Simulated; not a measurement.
# Ga6Se12Cd3, PBE: a self-consistent calculation at fixed positions

Program: an electronic-structure code (development build), plane waves with its own PAW datasets. The cell is a slab in vacuum. It was generated, and needn't be a real material.

## Input

Lengths are in Å, energies in eV and positions fractional. Keys for the starting density, mixing and convergence are left out.

```yaml
crystal:
  lattice:
    - [6.514051, 0.0, 0.0]
    - [2.353492, 4.970378, 0.0]
    - [0.0, 0.0, 27.085915]
  atoms:
    - { symbol: Ga, position: [0.843478, 0.569444, 0.167566] }
    - { symbol: Ga, position: [0.316064, 0.349959, 0.33711] }
    - { symbol: Ga, position: [0.78749, 0.088777, 0.507611] }
    - { symbol: Se, position: [0.749793, 0.383511, 0.023121] }
    - { symbol: Se, position: [0.183974, 0.161799, 0.186469] }
    - { symbol: Se, position: [0.608975, 0.962309, 0.361457] }
    - { symbol: Se, position: [0.584526, 0.441959, 0.131139] }
    - { symbol: Se, position: [0.06757, 0.146249, 0.305511] }
    - { symbol: Se, position: [0.48764, 0.936928, 0.474141] }
    - { symbol: Se, position: [0.969348, 0.78357, 0.076081] }
    - { symbol: Se, position: [0.347095, 0.586268, 0.264316] }
    - { symbol: Se, position: [0.771272, 0.325788, 0.43469] }
    - { symbol: Se, position: [0.435274, 0.094574, 0.043894] }
    - { symbol: Se, position: [0.924993, 0.842755, 0.221898] }
    - { symbol: Se, position: [0.290966, 0.650848, 0.39195] }
    - { symbol: Ga, position: [0.053067, 0.473188, 0.02067] }
    - { symbol: Ga, position: [0.520402, 0.24423, 0.198852] }
    - { symbol: Ga, position: [0.965477, 0.028798, 0.3766] }
    - { symbol: Cd, position: [0.315486, 0.825691, 0.111352] }
    - { symbol: Cd, position: [0.728102, 0.649256, 0.28713] }
    - { symbol: Cd, position: [0.15605, 0.362485, 0.46901] }
kpoints:
  mp_grid: { grid: [3, 4, 1], shift: [0.0, 0.5, 0.0] }
magnetization:
  spin_polarized: false
scf:
  occupations: { method: fermi_dirac, width: 0.1399 }
  lower_state_search: "off"
hamiltonian:
  pseudopotentials: { kind: paw }
  xc: pbe
basis:
  ecutwfc: 420
```

## Result

- Free energy: -113091.1858 eV per cell, -5385.2946 eV per atom (its zero depends on the PAW datasets)
- Energy extrapolated to zero smearing: -113090.9509 eV per cell
- Valence electrons: 330
- k-points at the start of the run: 6
- Spin: not polarised

Electrons near each atom are the smooth valence density's integral over a sphere (radii in Å: Ga 1.40, Se 1.40, Cd 1.40). The spheres may overlap, only waves up to 11 Å⁻¹ are summed, and the values aren't ionic charges.

| Atom | Electrons |
|---|---|
| Ga 1 | 12.15 |
| Ga 2 | 12.52 |
| Ga 3 | 11.85 |
| Se 4 | 14.90 |
| Se 5 | 15.13 |
| Se 6 | 15.18 |
| Se 7 | 15.52 |
| Se 8 | 15.20 |
| Se 9 | 15.02 |
| Se 10 | 15.15 |
| Se 11 | 15.11 |
| Se 12 | 15.19 |
| Se 13 | 14.85 |
| Se 14 | 15.04 |
| Se 15 | 15.26 |
| Ga 16 | 12.33 |
| Ga 17 | 12.18 |
| Ga 18 | 12.60 |
| Cd 19 | 19.15 |
| Cd 20 | 18.77 |
| Cd 21 | 18.69 |

Long-wave Fourier components of the smooth valence density, as its integral over the cell times exp(-iG·r), in electrons:

| h k l | d, Å | Re | Im |
|---|---|---|---|
| 0 0 1 | 27.086 | -9.26 | -198 |
| 0 0 2 | 13.543 | 16.0 | 0.28 |
| 0 0 3 | 9.029 | -4.48 | -61.8 |
| 0 0 4 | 6.771 | 17.5 | -7.09 |
| 1 0 0 | 5.887 | 0.10 | -0.24 |
| 1 0 1 | 5.753 | -4.84 | 1.84 |
| 1 0 -1 | 5.753 | 8.91 | -1.51 |
| 0 0 5 | 5.417 | -8.73 | -31.6 |
| 1 0 2 | 5.399 | 1.84 | 10.7 |
| 1 0 -2 | 5.399 | -1.31 | 4.03 |
| 1 1 0 | 4.995 | -6.00 | -3.38 |
| 0 1 0 | 4.970 | -5.44 | -14.1 |
| 1 0 3 | 4.932 | -2.90 | 9.10 |
| 1 0 -3 | 4.932 | 18.2 | -9.03 |

This state isn't known to be the ground state.
